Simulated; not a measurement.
# Co4F8, a composed functional: a self-consistent calculation at fixed positions

Program: an electronic-structure code (development build), plane waves with its own PAW datasets. The cell is strained, with displaced atoms. It was generated, and needn't be a real material.

## Input

Lengths are in Å, energies in eV and positions fractional. Keys for the starting density, mixing and convergence are left out.

```yaml
crystal:
  lattice:
    - [4.910303, 0.02918, 0.024629]
    - [0.02918, 4.79204, 0.007865]
    - [0.033333, 0.010644, 6.463898]
  atoms:
    - { symbol: Co, position: [0.047493, 0.991283, 0.993887] }
    - { symbol: Co, position: [0.999497, 0.03516, 0.469012] }
    - { symbol: Co, position: [0.480133, 0.536516, 0.183833] }
    - { symbol: Co, position: [0.474898, 0.532761, 0.780961] }
    - { symbol: F, position: [0.286563, 0.278154, 0.008723] }
    - { symbol: F, position: [0.341185, 0.320583, 0.488638] }
    - { symbol: F, position: [0.168484, 0.751681, 0.243041] }
    - { symbol: F, position: [0.224354, 0.804615, 0.760165] }
    - { symbol: F, position: [0.736728, 0.677544, 0.01849] }
    - { symbol: F, position: [0.717089, 0.654842, 0.51104] }
    - { symbol: F, position: [0.815121, 0.209413, 0.279188] }
    - { symbol: F, position: [0.785297, 0.205743, 0.732643] }
kpoints:
  mp_grid: { grid: [4, 4, 3], shift: [0.5, 0.0, 0.5] }
magnetization:
  spin_polarized: false
scf:
  occupations: { method: fermi_dirac }
  lower_state_search: "off"
hamiltonian:
  pseudopotentials: { kind: paw }
  xc: { exchange: r2scan, correlation: pbe }
basis:
  ecutwfc: 500
```

## Result

- Free energy: -26994.1275 eV per cell, -2249.5106 eV per atom (its zero depends on the PAW datasets)
- Energy extrapolated to zero smearing: -26993.8791 eV per cell
- Valence electrons: 124
- k-points at the start of the run: 24
- Spin: not polarised

Electrons near each atom are the smooth valence density's integral over a sphere (radii in Å: Co 1.39, F 0.96). The spheres may overlap, only waves up to 11 Å⁻¹ are summed, and the values aren't ionic charges.

| Atom | Electrons |
|---|---|
| Co 1 | 16.54 |
| Co 2 | 16.46 |
| Co 3 | 16.88 |
| Co 4 | 16.49 |
| F 5 | 6.80 |
| F 6 | 6.67 |
| F 7 | 6.75 |
| F 8 | 6.79 |
| F 9 | 6.79 |
| F 10 | 6.66 |
| F 11 | 6.78 |
| F 12 | 6.69 |

Long-wave Fourier components of the smooth valence density, as the integral over the cell of the density times exp(-iG·r), in electrons:

| h k l | d, Å | Re | Im |
|---|---|---|---|
| 0 0 1 | 6.464 | 8.16 | -2.44 |
| 1 0 0 | 4.910 | 0.93 | -7.05 |
| 0 1 0 | 4.792 | -4.48 | 2.91 |
| 1 0 1 | 3.929 | -5.69 | -14.1 |
| 1 0 -1 | 3.891 | -6.75 | -2.53 |
| 0 1 1 | 3.855 | -5.94 | 7.25 |
| 0 1 -1 | 3.844 | -4.87 | 8.40 |
| 1 1 0 | 3.450 | 56.8 | -6.82 |
| 1 -1 0 | 3.409 | 52.2 | 2.99 |
| 0 0 2 | 3.232 | 4.56 | 0.40 |
| 1 1 1 | 3.056 | 5.61 | -1.83 |
| 1 1 -1 | 3.032 | 1.86 | -2.61 |
| 1 -1 1 | 3.021 | 8.40 | -7.78 |
| 1 -1 -1 | 3.009 | 6.89 | -2.35 |

This state isn't known to be the ground state. Spin polarisation was switched off, and a magnetic state may lie much lower.
